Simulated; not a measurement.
# Ru2Si2Ho, PBE: a self-consistent calculation at fixed positions

Program: an electronic-structure code (development build), plane waves with its own PAW datasets. The cell is disordered. It was generated, and needn't be a real material.

## Input

Lengths are in Å, energies in eV and positions fractional. Keys for the starting density, mixing and convergence are left out.

```yaml
crystal:
  lattice:
    - [4.423763, -0.267007, -0.719538]
    - [0.312267, 4.489281, 0.149202]
    - [-0.618555, 0.107767, 4.357516]
  atoms:
    - { symbol: Ru, position: [0.745891, 0.545012, 0.691814] }
    - { symbol: Ru, position: [0.98615, 0.166139, 0.420139] }
    - { symbol: Si, position: [0.034266, 0.675209, 0.346314] }
    - { symbol: Si, position: [0.992533, 0.965111, 0.929029] }
    - { symbol: Ho, position: [0.379716, 0.401253, 0.069927] }
kpoints:
  mp_grid: { grid: [4, 4, 4], shift: [0.0, 0.5, 0.0] }
magnetization:
  spin_polarized: false
scf:
  occupations: { method: fermi_dirac }
  lower_state_search: "off"
hamiltonian:
  pseudopotentials: { kind: paw }
  xc: pbe
basis:
  ecutwfc: 420
```

## Result

- Free energy: -24345.2662 eV per cell, -4869.0532 eV per atom (its zero depends on the PAW datasets)
- Energy extrapolated to zero smearing: -24344.9423 eV per cell
- Valence electrons: 61
- k-points at the start of the run: 32
- Spin: not polarised

Electrons near each atom are the smooth valence density's integral over a sphere (radii in Å: Ru 1.40, Si 1.40, Ho 1.40). The spheres may overlap, only waves up to 11 Å⁻¹ are summed, and the values aren't ionic charges.

| Atom | Electrons |
|---|---|
| Ru 1 | 15.40 |
| Ru 2 | 15.65 |
| Si 3 | 4.22 |
| Si 4 | 4.07 |
| Ho 5 | 19.31 |

Long-wave Fourier components of the smooth valence density, as its integral over the cell times exp(-iG·r), in electrons:

| h k l | d, Å | Re | Im |
|---|---|---|---|
| 0 1 0 | 4.497 | -18.3 | -14.7 |
| 1 0 0 | 4.284 | 4.34 | 1.74 |
| 0 0 1 | 4.196 | 0.38 | -2.29 |
| 1 0 -1 | 3.580 | -4.28 | -12.5 |
| 0 1 1 | 3.149 | -19.5 | -6.75 |
| 1 1 0 | 3.131 | 6.64 | -2.73 |
| 1 -1 0 | 3.073 | 21.3 | 0.29 |
| 0 1 -1 | 2.993 | -0.54 | 4.30 |
| 1 -1 -1 | 2.840 | -4.01 | 1.67 |
| 1 1 -1 | 2.764 | -11.0 | 25.9 |
| 1 0 1 | 2.630 | -26.4 | -11.9 |
| 1 1 1 | 2.315 | 7.82 | 12.8 |
| 0 2 0 | 2.248 | 6.10 | 0.37 |
| 1 -1 1 | 2.229 | 16.2 | -5.40 |

This state isn't known to be the ground state.
